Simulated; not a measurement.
# OKRb2F6, r2SCAN: a self-consistent calculation at fixed positions

Program: an electronic-structure code (development build), plane waves with its own PAW datasets. The cell is a known structure type with other elements put in, then strained and with its atoms displaced. It was generated, and needn't be a real material.

## Input

Lengths are in Å, energies in eV and positions fractional. Keys for the starting density, mixing and convergence are left out.

```yaml
crystal:
  lattice:
    - [0.008401, 6.001416, 0.006381]
    - [6.073089, 0.008401, -0.010782]
    - [3.048386, 3.000386, -4.29809]
  atoms:
    - { symbol: O, position: [0.052872, 0.985339, 0.999998] }
    - { symbol: K, position: [0.484754, 0.462431, 0.020698] }
    - { symbol: Rb, position: [0.773718, 0.256785, 0.4645] }
    - { symbol: Rb, position: [0.265457, 0.774758, 0.518573] }
    - { symbol: F, position: [0.23667, 0.765593, 0.081511] }
    - { symbol: F, position: [0.818608, 0.752372, 0.949449] }
    - { symbol: F, position: [0.700858, 0.192304, 0.030801] }
    - { symbol: F, position: [0.223493, 0.272641, 0.961466] }
    - { symbol: F, position: [0.23887, 0.262595, 0.556455] }
    - { symbol: F, position: [0.792755, 0.805032, 0.4193] }
kpoints:
  mp_grid: { grid: [4, 4, 4], shift: [0.5, 0.0, 0.0] }
magnetization:
  spin_polarized: false
scf:
  occupations: { method: fermi_dirac }
  lower_state_search: "off"
hamiltonian:
  pseudopotentials: { kind: paw }
  xc: r2scan
basis:
  ecutwfc: 500
```

## Result

- Free energy: -13519.6055 eV per cell, -1351.9605 eV per atom (its zero depends on the PAW datasets)
- Energy extrapolated to zero smearing: -13519.5068 eV per cell
- Valence electrons: 75
- k-points at the start of the run: 32
- Spin: not polarised

Electrons near each atom are the smooth valence density's integral over a sphere (radii in Å: O 0.95, K 1.40, Rb 1.40, F 0.96). The spheres may overlap, only waves up to 11 Å⁻¹ are summed, and the values aren't ionic charges.

| Atom | Electrons |
|---|---|
| O 1 | 5.00 |
| K 2 | 8.16 |
| Rb 3 | 7.46 |
| Rb 4 | 7.50 |
| F 5 | 6.56 |
| F 6 | 6.61 |
| F 7 | 6.66 |
| F 8 | 6.60 |
| F 9 | 6.58 |
| F 10 | 6.56 |

Long-wave Fourier components of the smooth valence density, as its integral over the cell times exp(-iG·r), in electrons:

| h k l | d, Å | Re | Im |
|---|---|---|---|
| 0 1 1 | 4.968 | 2.48 | -2.05 |
| 0 1 0 | 4.951 | 2.82 | -1.24 |
| 1 0 0 | 4.925 | 2.72 | -3.15 |
| 1 0 1 | 4.915 | 2.91 | -0.25 |
| 0 0 1 | 4.296 | 12.1 | -3.10 |
| 1 1 1 | 4.275 | 10.3 | -1.80 |
| 1 -1 0 | 4.263 | 10.8 | -2.61 |
| 0 2 1 | 3.037 | 7.27 | -3.03 |
| 1 -1 -1 | 3.032 | 7.06 | -10.3 |
| 1 1 2 | 3.032 | 5.54 | -6.84 |
| 1 1 0 | 3.029 | 6.34 | 7.71 |
| 1 -1 1 | 3.020 | 6.71 | 0.81 |
| 2 0 1 | 3.001 | 7.67 | -5.60 |
| 0 1 2 | 2.594 | -1.77 | -2.61 |

This state isn't known to be the ground state.
